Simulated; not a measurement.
# FeKS2O8Br, a composed functional: a self-consistent calculation at fixed positions

Program: an electronic-structure code (development build), plane waves with its own PAW datasets. The cell is a crystal's, with a point defect. It was generated, and needn't be a real material.

## Input

Lengths are in Å, energies in eV and positions fractional. Keys for the starting density, mixing and convergence are left out.

```yaml
crystal:
  lattice:
    - [4.436933, 2.871214, -0.005342]
    - [4.359639, -2.749179, -0.047183]
    - [0.770195, -0.053453, -8.513642]
  atoms:
    - { symbol: Fe, position: [0.006125, 0.992823, 0.995147] }
    - { symbol: K, position: [0.997101, 0.997719, 0.504898] }
    - { symbol: S, position: [0.371523, 0.36595, 0.795699] }
    - { symbol: S, position: [0.633498, 0.621179, 0.203783] }
    - { symbol: O, position: [0.227355, 0.245191, 0.936794] }
    - { symbol: O, position: [0.771681, 0.760122, 0.06014] }
    - { symbol: O, position: [0.323694, 0.310545, 0.625978] }
    - { symbol: O, position: [0.684832, 0.688132, 0.368921] }
    - { symbol: O, position: [0.706408, 0.24197, 0.813967] }
    - { symbol: O, position: [0.761644, 0.288208, 0.177954] }
    - { symbol: O, position: [0.298294, 0.753408, 0.176547] }
    - { symbol: O, position: [0.249627, 0.700153, 0.817842] }
    - { symbol: Br, position: [0.38981, 0.204957, 0.200779] }
kpoints:
  mp_grid: { grid: [4, 4, 2], shift: [0.0, 0.5, 0.5] }
magnetization:
  spin_polarized: false
scf:
  occupations: { method: fermi_dirac }
  lower_state_search: "off"
hamiltonian:
  pseudopotentials: { kind: paw }
  xc:
    exchange: { pbe: { weight: 1.0, kappa: 1.142, mu: 0.2415 } }
    correlation: pbe
total_charge: -2
basis:
  ecutwfc: 420
```

## Result

- Free energy: -15196.9405 eV per cell, -1168.9954 eV per atom (its zero depends on the PAW datasets)
- Energy extrapolated to zero smearing: -15196.8379 eV per cell
- Valence electrons: 94
- k-points at the start of the run: 16
- Spin: not polarised

Electrons near each atom are the smooth valence density's integral over a sphere (radii in Å: Fe 1.40, K 1.40, S 1.32, O 0.95, Br 1.40). The spheres may overlap, only waves up to 11 Å⁻¹ are summed, and the values aren't ionic charges.

| Atom | Electrons |
|---|---|
| Fe 1 | 15.46 |
| K 2 | 7.81 |
| S 3 | 8.25 |
| S 4 | 8.10 |
| O 5 | 5.79 |
| O 6 | 5.76 |
| O 7 | 5.80 |
| O 8 | 5.82 |
| O 9 | 5.76 |
| O 10 | 5.82 |
| O 11 | 5.75 |
| O 12 | 5.81 |
| Br 13 | 6.34 |

Long-wave Fourier components of the smooth valence density, as its integral over the cell times exp(-iG·r), in electrons:

| h k l | d, Å | Re | Im |
|---|---|---|---|
| 0 0 1 | 8.508 | 24.6 | -5.23 |
| 1 0 0 | 4.792 | 5.49 | -3.52 |
| 0 1 0 | 4.667 | 10.2 | -4.45 |
| 1 1 0 | 4.377 | 17.8 | 3.25 |
| 0 0 2 | 4.254 | 3.32 | -2.52 |
| 1 0 1 | 4.248 | 21.0 | 2.04 |
| 0 1 1 | 4.207 | 19.9 | -1.06 |
| 1 0 -1 | 4.106 | -5.23 | -4.84 |
| 1 1 1 | 4.054 | -5.45 | 4.80 |
| 0 1 -1 | 3.986 | -3.85 | 0.18 |
| 1 1 -1 | 3.748 | 23.2 | -3.74 |
| 0 1 2 | 3.249 | 19.4 | 3.28 |
| 1 0 2 | 3.246 | 23.9 | 3.11 |
| 1 1 2 | 3.209 | 3.92 | -0.06 |

This state isn't known to be the ground state.
